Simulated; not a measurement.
# Cu4NiGe2S7, LDA +U: a self-consistent calculation at fixed positions

Program: an electronic-structure code (development build), plane waves with its own PAW datasets. The cell is a known structure type with other elements put in, at an estimated volume. It was generated, and needn't be a real material.

## Input

Lengths are in Å, energies in eV and positions fractional. Keys for the starting density, mixing and convergence are left out.

```yaml
crystal:
  lattice:
    - [0.0, 5.28908, 0.0]
    - [5.808214, -2.64454, 0.0]
    - [1.243655, 0.0, -8.157816]
  atoms:
    - { symbol: Cu, position: [0.84813, 0.28606, 0.06588] }
    - { symbol: Cu, position: [0.56207, 0.71394, 0.93412] }
    - { symbol: Cu, position: [0.42234, 0.42308, 0.35857] }
    - { symbol: Cu, position: [0.99926, 0.57692, 0.64143] }
    - { symbol: Ni, position: [0.7206, 0.0, 0.5] }
    - { symbol: Ge, position: [0.15463, 0.85406, 0.21791] }
    - { symbol: Ge, position: [0.30057, 0.14594, 0.78209] }
    - { symbol: S, position: [0.9762, 0.0, 0.0] }
    - { symbol: S, position: [0.52938, 0.13796, 0.2833] }
    - { symbol: S, position: [0.39142, 0.86204, 0.7167] }
    - { symbol: S, position: [0.23755, 0.5685, 0.148] }
    - { symbol: S, position: [0.66905, 0.4315, 0.852] }
    - { symbol: S, position: [0.82562, 0.71484, 0.4197] }
    - { symbol: S, position: [0.11078, 0.28516, 0.5803] }
kpoints:
  mp_grid: { grid: [4, 3, 3], shift: [0.0, 0.0, 0.0] }
magnetization:
  spin_polarized: false
scf:
  occupations: { method: fermi_dirac }
  lower_state_search: "off"
hamiltonian:
  pseudopotentials: { kind: paw }
  xc: lda
  hubbard:
    projectors: all-electron-ortho-atomic
    sites:
      - { species: Cu, l: d, u_eff: 4.74 }
      - { species: Ni, l: d, u_eff: 2.84 }
basis:
  ecutwfc: 420
```

## Result

- Free energy: -46515.8631 eV per cell, -3322.5617 eV per atom (its zero depends on the PAW datasets)
- Energy extrapolated to zero smearing: -46515.7621 eV per cell
- Valence electrons: 164
- k-points at the start of the run: 19
- Spin: not polarised

Electrons near each atom are the smooth valence density's integral over a sphere (radii in Å: Cu 1.40, Ni 1.38, Ge 1.40, S 1.32). The spheres may overlap, only waves up to 11 Å⁻¹ are summed, and the values aren't ionic charges.

| Atom | Electrons |
|---|---|
| Cu 1 | 18.90 |
| Cu 2 | 18.90 |
| Cu 3 | 18.92 |
| Cu 4 | 18.92 |
| Ni 5 | 17.78 |
| Ge 6 | 13.46 |
| Ge 7 | 13.46 |
| S 8 | 5.44 |
| S 9 | 5.48 |
| S 10 | 5.48 |
| S 11 | 5.50 |
| S 12 | 5.50 |
| S 13 | 5.46 |
| S 14 | 5.46 |

Eigenvalues of the Hubbard occupation matrices (for one spin):

- Cu 1 3d: 0.97 0.98 0.98 0.99 0.99
- Cu 2 3d: 0.97 0.98 0.98 0.99 0.99
- Cu 3 3d: 0.97 0.98 0.98 0.99 0.99
- Cu 4 3d: 0.97 0.98 0.98 0.99 0.99
- Ni 5 3d: 0.69 0.91 0.91 0.95 0.98

Long-wave Fourier components of the smooth valence density, as its integral over the cell times exp(-iG·r), in electrons:

| h k l | d, Å | Re | Im |
|---|---|---|---|
| 0 0 1 | 8.158 | -1.47 | 0.00 |
| 0 1 0 | 5.742 | -7.30 | 0.00 |
| 0 1 1 | 5.069 | -7.90 | 0.00 |
| 1 0 0 | 4.804 | -3.74 | 6.59 |
| 1 -1 0 | 4.804 | -3.74 | 6.59 |
| 0 1 -1 | 4.394 | 5.71 | 0.00 |
| 1 0 1 | 4.259 | -4.62 | 7.58 |
| 1 -1 -1 | 4.259 | -4.63 | 7.58 |
| 0 0 2 | 4.079 | 9.04 | 0.00 |
| 1 0 -1 | 4.030 | -1.24 | -0.63 |
| 1 -1 1 | 4.030 | -1.24 | -0.63 |
| 0 1 2 | 3.591 | 1.73 | 0.00 |
| 1 0 2 | 3.211 | 3.37 | -4.71 |
| 1 -1 -2 | 3.211 | 3.37 | -4.71 |

This state isn't known to be the ground state.
